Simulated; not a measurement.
# Mn2Al2F10, a composed functional +U: a self-consistent calculation at fixed positions

Program: an electronic-structure code (development build), plane waves with its own PAW datasets. The cell is a slab in vacuum. It was generated, and needn't be a real material.

## Input

Lengths are in Å, energies in eV and positions fractional. Keys for the starting density, mixing and convergence are left out.

```yaml
crystal:
  lattice:
    - [5.214083, 0.0, 0.0]
    - [0.030535, 9.455871, 0.0]
    - [0.0, 0.0, 20.02770468]
  atoms:
    - { symbol: Mn, position: [0.142433, 0.003327, 0.51942463] }
    - { symbol: Mn, position: [0.173144, 0.492906, 0.52364375] }
    - { symbol: Al, position: [0.664975, 0.755404, 0.4740448] }
    - { symbol: Al, position: [0.62661, 0.252101, 0.57558791] }
    - { symbol: F, position: [0.448719, 0.879887, 0.49901205] }
    - { symbol: F, position: [0.888672, 0.37809, 0.55022535] }
    - { symbol: F, position: [0.864441, 0.107394, 0.54538088] }
    - { symbol: F, position: [0.44517, 0.626679, 0.48620555] }
    - { symbol: F, position: [0.896312, 0.876813, 0.45968586] }
    - { symbol: F, position: [0.152684, 0.372392, 0.42441209] }
    - { symbol: F, position: [0.162928, 0.117957, 0.42746916] }
    - { symbol: F, position: [0.885326, 0.605145, 0.4433686] }
    - { symbol: F, position: [0.790949, 0.73035, 0.55223291] }
    - { symbol: F, position: [0.475415, 0.248988, 0.48943074] }
kpoints:
  mp_grid: { grid: [4, 2, 1], shift: [0.0, 0.5, 0.0] }
magnetization:
  spin_polarized: true
scf:
  occupations: { method: fermi_dirac }
hamiltonian:
  pseudopotentials: { kind: paw }
  xc:
    exchange: { pbe: { weight: 1.0, kappa: 0.724, mu: 0.1779 } }
    correlation: pbesol
  hubbard:
    projectors: all-electron-ortho-atomic
    sites: [{ species: Mn, l: d, u: 2.81, j: 0.79 }]
efield:
  axis: 3
  dipole_correction: true
  amplitude: 0.166
basis:
  ecutwfc: 420
```

## Result

- Free energy: -16898.1927 eV per cell, -1207.0138 eV per atom (its zero depends on the PAW datasets)
- Energy extrapolated to zero smearing: -16898.1604 eV per cell
- Valence electrons: 106
- k-points at the start of the run: 4
- Spin: collinear
- Total spin moment of the cell: about -8.0 μB

Electrons near each atom are the smooth valence density's integral over a sphere (radii in Å: Mn 1.40, Al 1.40, F 0.96). The spheres may overlap, only waves up to 11 Å⁻¹ are summed, and the values aren't ionic charges. The spin moments are the program's own, from other spheres that don't overlap.

| Atom | Electrons | Spin moment, μB |
|---|---|---|
| Mn 1 | 14.23 | -3.71 |
| Mn 2 | 13.83 | -3.90 |
| Al 3 | 5.33 | 0.00 |
| Al 4 | 2.39 | 0.09 |
| F 5 | 6.79 | -0.02 |
| F 6 | 6.74 | 0.00 |
| F 7 | 6.76 | -0.01 |
| F 8 | 6.79 | -0.01 |
| F 9 | 6.78 | -0.03 |
| F 10 | 6.42 | 0.49 |
| F 11 | 6.49 | 0.33 |
| F 12 | 6.67 | 0.00 |
| F 13 | 6.76 | 0.00 |
| F 14 | 6.62 | 0.08 |

Long-wave Fourier components of the smooth valence density, as its integral over the cell times exp(-iG·r), in electrons:

| h k l | d, Å | Re | Im |
|---|---|---|---|
| 0 0 1 | 20.028 | -101 | -0.66 |
| 0 0 2 | 10.014 | 87.9 | 0.65 |
| 0 1 0 | 9.456 | -0.42 | -0.97 |
| 0 1 1 | 8.551 | 0.20 | 0.41 |
| 0 1 -1 | 8.551 | -0.07 | -0.27 |
| 0 1 2 | 6.875 | 0.38 | 1.69 |
| 0 1 -2 | 6.875 | 1.42 | 2.81 |
| 0 0 3 | 6.676 | -69.0 | 0.62 |
| 0 1 3 | 5.454 | -0.84 | -4.46 |
| 0 1 -3 | 5.454 | -3.62 | -5.64 |
| 1 0 0 | 5.214 | 21.6 | -11.0 |
| 1 0 1 | 5.046 | -24.7 | 10.3 |
| 1 0 -1 | 5.046 | -14.9 | 11.4 |
| 0 0 4 | 5.007 | 48.1 | -3.41 |

This state isn't known to be the ground state.
